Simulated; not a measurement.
# Sb4Se4I4S, a composed functional: a self-consistent calculation at fixed positions

Program: an electronic-structure code (development build), plane waves with its own PAW datasets. The cell is a crystal's, with a point defect. It was generated, and needn't be a real material.

## Input

Lengths are in Å, energies in eV and positions fractional. Keys for the starting density, mixing and convergence are left out.

```yaml
crystal:
  lattice:
    - [8.704432, 0.009317, 0.003921]
    - [0.004421, 4.117867, -0.011125]
    - [0.004694, -0.028067, 10.424123]
  atoms:
    - { symbol: Sb, position: [0.13079, 0.26305, 0.143422] }
    - { symbol: Sb, position: [0.349007, 0.771541, 0.646585] }
    - { symbol: Sb, position: [0.643098, 0.1817, 0.374052] }
    - { symbol: Sb, position: [0.885506, 0.807944, 0.875591] }
    - { symbol: Se, position: [0.844771, 0.267753, 0.05519] }
    - { symbol: Se, position: [0.657766, 0.761716, 0.534593] }
    - { symbol: Se, position: [0.328087, 0.226376, 0.453598] }
    - { symbol: Se, position: [0.171431, 0.787413, 0.944262] }
    - { symbol: I, position: [0.507575, 0.260669, 0.821429] }
    - { symbol: I, position: [0.986101, 0.682112, 0.338775] }
    - { symbol: I, position: [0.002568, 0.255196, 0.654984] }
    - { symbol: I, position: [0.486384, 0.697008, 0.199959] }
    - { symbol: S, position: [0.260047, 0.156013, 0.868987] }
kpoints:
  mp_grid: { grid: [2, 5, 2], shift: [0.5, 0.0, 0.0] }
magnetization:
  spin_polarized: false
scf:
  occupations: { method: fermi_dirac }
  lower_state_search: "off"
hamiltonian:
  pseudopotentials: { kind: paw }
  xc: { exchange: slater, correlation: lyp }
total_charge: 2
basis:
  ecutwfc: 420
```

## Result

- Free energy: -76508.5046 eV per cell, -5885.2696 eV per atom (its zero depends on the PAW datasets)
- Energy extrapolated to zero smearing: -76508.4373 eV per cell
- Valence electrons: 196
- k-points at the start of the run: 10
- Spin: not polarised

Electrons near each atom are the smooth valence density's integral over a sphere (radii in Å: Sb 1.40, Se 1.40, I 1.40, S 1.32). The spheres may overlap, only waves up to 11 Å⁻¹ are summed, and the values aren't ionic charges.

| Atom | Electrons |
|---|---|
| Sb 1 | 12.82 |
| Sb 2 | 12.82 |
| Sb 3 | 12.93 |
| Sb 4 | 12.88 |
| Se 5 | 14.83 |
| Se 6 | 14.93 |
| Se 7 | 14.72 |
| Se 8 | 15.56 |
| I 9 | 15.10 |
| I 10 | 14.91 |
| I 11 | 14.92 |
| I 12 | 14.98 |
| S 13 | 5.95 |

Long-wave Fourier components of the smooth valence density, as its integral over the cell times exp(-iG·r), in electrons:

| h k l | d, Å | Re | Im |
|---|---|---|---|
| 0 0 1 | 10.424 | -2.49 | 1.84 |
| 1 0 0 | 8.704 | 3.04 | -7.68 |
| 1 0 1 | 6.684 | 31.1 | -4.96 |
| 1 0 -1 | 6.678 | 16.2 | -4.77 |
| 0 0 2 | 5.212 | 7.57 | 9.07 |
| 1 0 2 | 4.473 | 0.87 | 0.63 |
| 1 0 -2 | 4.470 | 12.9 | 8.47 |
| 2 0 0 | 4.352 | 17.4 | 3.09 |
| 0 1 0 | 4.118 | 4.88 | -4.74 |
| 2 0 1 | 4.018 | -15.0 | 1.48 |
| 2 0 -1 | 4.015 | 11.6 | 6.69 |
| 0 1 -1 | 3.837 | 0.96 | -13.3 |
| 0 1 1 | 3.823 | -1.78 | 8.34 |
| 1 1 0 | 3.725 | -3.87 | -3.70 |

This state isn't known to be the ground state.
